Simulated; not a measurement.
# SeCu, a composed functional: a self-consistent calculation at fixed positions

Program: an electronic-structure code (development build), plane waves with its own PAW datasets. The cell is a known structure type with other elements put in, at an estimated volume. It was generated, and needn't be a real material.

## Input

Lengths are in Å, energies in eV and positions fractional. Keys for the starting density, mixing and convergence are left out.

```yaml
crystal:
  lattice:
    - [3.384978, 0.0, 0.0]
    - [-1.692489, 2.931482, 0.0]
    - [0.0, 0.0, 3.233412]
  atoms:
    - { symbol: Se, position: [0.3333, 0.6667, 0.5], spin: 0.0 }
    - { symbol: Cu, position: [0.0, 0.0, 0.0], spin: 1.0 }
kpoints:
  mp_grid: { grid: [4, 4, 3], shift: [0, 0, 0] }
magnetization:
  spin_polarized: true
scf:
  occupations: { method: fermi_dirac, width: 0.1465 }
hamiltonian:
  pseudopotentials: { kind: paw }
  xc:
    exchange: pbe
    correlation: pbe
    exx: { coeff: 0.254, omega: 0.102 }
basis:
  ecutwfc: 420
```

## Result

The hybrid ran on the mesh above. Its free energy and density were then corrected to a 6×6×6 mesh, by adding the change that a PBE run showed between the two meshes.

- Free energy: -12094.4895 eV per cell, -6047.2448 eV per atom (its zero depends on the PAW datasets)
- Valence electrons: 35
- k-points at the start of the run: 14
- Spin: collinear
- Total spin moment of the cell: about -0.1 μB

Electrons near each atom are the smooth valence density's integral over a sphere (radii in Å: Se 1.40, Cu 1.40). The spheres may overlap, only waves up to 11 Å⁻¹ are summed, and the values aren't ionic charges. The spin moments are the program's own, from other spheres that don't overlap.

| Atom | Electrons | Spin moment, μB |
|---|---|---|
| Se 1 | 15.11 | -0.06 |
| Cu 2 | 18.60 | -0.02 |

Long-wave Fourier components of the smooth valence density, as its integral over the cell times exp(-iG·r), in electrons:

| h k l | d, Å | Re | Im |
|---|---|---|---|
| 0 0 1 | 3.233 | 3.67 | 0.00 |
| 1 0 0 | 2.932 | 9.10 | -9.25 |
| 0 1 0 | 2.932 | 9.10 | 9.25 |
| 1 -1 0 | 2.932 | 9.10 | 9.25 |
| 1 0 1 | 2.172 | 16.4 | 7.27 |
| 1 0 -1 | 2.172 | 16.4 | 7.27 |
| 0 1 1 | 2.172 | 16.4 | -7.27 |
| 0 1 -1 | 2.172 | 16.4 | -7.27 |
| 1 -1 1 | 2.172 | 16.4 | -7.27 |
| 1 -1 -1 | 2.172 | 16.4 | -7.27 |
| 1 1 0 | 1.692 | 16.4 | 0.00 |
| 2 -1 0 | 1.692 | 16.4 | 0.00 |
| 1 -2 0 | 1.692 | 16.4 | 0.00 |
| 0 0 2 | 1.617 | 15.6 | 0.00 |

This state isn't known to be the ground state.
